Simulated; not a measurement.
# CaBi, a composed functional: a self-consistent calculation at fixed positions

Program: an electronic-structure code (development build), plane waves with its own PAW datasets. The cell is a known structure type with other elements put in, then strained and with its atoms displaced. It was generated, and needn't be a real material.

## Input

Lengths are in Å, energies in eV and positions fractional. Keys for the starting density, mixing and convergence are left out.

```yaml
crystal:
  lattice:
    - [3.892288, 0.000456, -0.023152]
    - [0.000456, 3.777082, -0.037304]
    - [-0.023152, -0.037304, 3.786596]
  atoms:
    - { symbol: Ca, position: [0.027862, 0.995254, 0.994014] }
    - { symbol: Bi, position: [0.495951, 0.52641, 0.476619] }
kpoints:
  mp_grid: { grid: [3, 3, 3], shift: [0, 0, 0] }
magnetization:
  spin_polarized: false
scf:
  occupations: { method: fermi_dirac }
hamiltonian:
  pseudopotentials: { kind: paw }
  xc: { preset: r2scan0, exx: 0.278 }
basis:
  ecutwfc: 500
```

## Result

The hybrid ran on the mesh above. Its free energy and density were then corrected to a 5×5×5 mesh, by adding the change that an r2SCAN run showed between the two meshes.

- Free energy: -14231.1096 eV per cell, -7115.5548 eV per atom (its zero depends on the PAW datasets)
- Valence electrons: 25
- k-points at the start of the run: 14
- Spin: not polarised

Electrons near each atom are the smooth valence density's integral over a sphere (radii in Å: Ca 1.40, Bi 1.40). The spheres may overlap, only waves up to 11 Å⁻¹ are summed, and the values aren't ionic charges.

| Atom | Electrons |
|---|---|
| Ca 1 | 8.42 |
| Bi 2 | 13.00 |

Long-wave Fourier components of the smooth valence density, as its integral over the cell times exp(-iG·r), in electrons:

| h k l | d, Å | Re | Im |
|---|---|---|---|
| 1 0 0 | 3.892 | -3.48 | -1.44 |
| 0 0 1 | 3.786 | -3.20 | -1.21 |
| 0 1 0 | 3.776 | -3.16 | 1.84 |
| 1 0 -1 | 2.730 | 12.0 | -1.94 |
| 1 1 0 | 2.710 | 12.0 | -1.71 |
| 1 -1 0 | 2.710 | 11.8 | 0.29 |
| 0 1 -1 | 2.700 | 11.7 | -2.19 |
| 1 0 1 | 2.698 | 11.8 | 0.49 |
| 0 1 1 | 2.648 | 11.7 | 0.21 |
| 1 1 -1 | 2.228 | -0.88 | 0.71 |
| 1 -1 1 | 2.210 | -0.74 | -2.39 |
| 1 -1 -1 | 2.198 | -1.05 | -1.21 |
| 1 1 1 | 2.181 | -0.93 | -0.47 |
| 2 0 0 | 1.946 | 7.28 | -0.96 |

This state isn't known to be the ground state.
